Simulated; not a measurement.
# Ge2BV4, PBE: a self-consistent calculation at fixed positions

Program: an electronic-structure code (development build), plane waves with its own PAW datasets. The cell is a known structure type with other elements put in, then strained and with its atoms displaced. It was generated, and needn't be a real material.

## Input

Lengths are in Å, energies in eV and positions fractional. Keys for the starting density, mixing and convergence are left out.

```yaml
crystal:
  lattice:
    - [4.562205, -0.024197, -0.000243]
    - [-2.302058, 3.952012, -0.023087]
    - [-2.288421, 1.288713, 6.227726]
  atoms:
    - { symbol: Ge, position: [0.407732, 0.609226, 0.227698] }
    - { symbol: Ge, position: [0.285893, 0.729693, 0.803035] }
    - { symbol: B, position: [0.110179, 0.868986, 0.367107] }
    - { symbol: V, position: [0.819007, 0.174045, 0.514819] }
    - { symbol: V, position: [0.728357, 0.321525, 0.111376] }
    - { symbol: V, position: [0.011849, 0.030298, 0.990417] }
    - { symbol: V, position: [0.533224, 0.479543, 0.61768] }
kpoints:
  mp_grid: { grid: [5, 5, 3], shift: [0.5, 0.0, 0.5] }
magnetization:
  spin_polarized: false
scf:
  occupations: { method: fermi_dirac }
  lower_state_search: "off"
hamiltonian:
  pseudopotentials: { kind: paw }
  xc: pbe
basis:
  ecutwfc: 420
```

## Result

- Free energy: -20391.6235 eV per cell, -2913.0891 eV per atom (its zero depends on the PAW datasets)
- Energy extrapolated to zero smearing: -20391.5004 eV per cell
- Valence electrons: 83
- k-points at the start of the run: 38
- Spin: not polarised

Electrons near each atom are the smooth valence density's integral over a sphere (radii in Å: Ge 1.40, B 1.15, V 1.40). The spheres may overlap, only waves up to 11 Å⁻¹ are summed, and the values aren't ionic charges.

| Atom | Electrons |
|---|---|
| Ge 1 | 13.02 |
| Ge 2 | 12.82 |
| B 3 | 2.26 |
| V 4 | 12.05 |
| V 5 | 12.13 |
| V 6 | 12.05 |
| V 7 | 12.05 |

Long-wave Fourier components of the smooth valence density, as its integral over the cell times exp(-iG·r), in electrons:

| h k l | d, Å | Re | Im |
|---|---|---|---|
| 0 0 1 | 6.235 | 4.53 | -0.36 |
| 1 -1 -1 | 3.876 | -3.69 | -2.81 |
| 0 1 0 | 3.864 | -8.48 | -1.42 |
| 1 0 0 | 3.841 | -7.21 | 1.97 |
| 1 -1 0 | 3.659 | -2.05 | 12.4 |
| 1 0 -1 | 3.631 | 1.26 | -8.11 |
| 0 1 1 | 3.615 | 0.22 | 7.79 |
| 0 0 2 | 3.118 | 1.80 | -12.8 |
| 0 1 -1 | 3.030 | 11.4 | 1.00 |
| 1 -1 -2 | 3.016 | 11.5 | 0.45 |
| 1 0 1 | 3.000 | 14.1 | -5.13 |
| 1 -1 1 | 2.729 | 2.72 | -5.40 |
| 1 0 -2 | 2.718 | 3.43 | 9.17 |
| 0 1 2 | 2.697 | 3.56 | -9.08 |

This state isn't known to be the ground state.
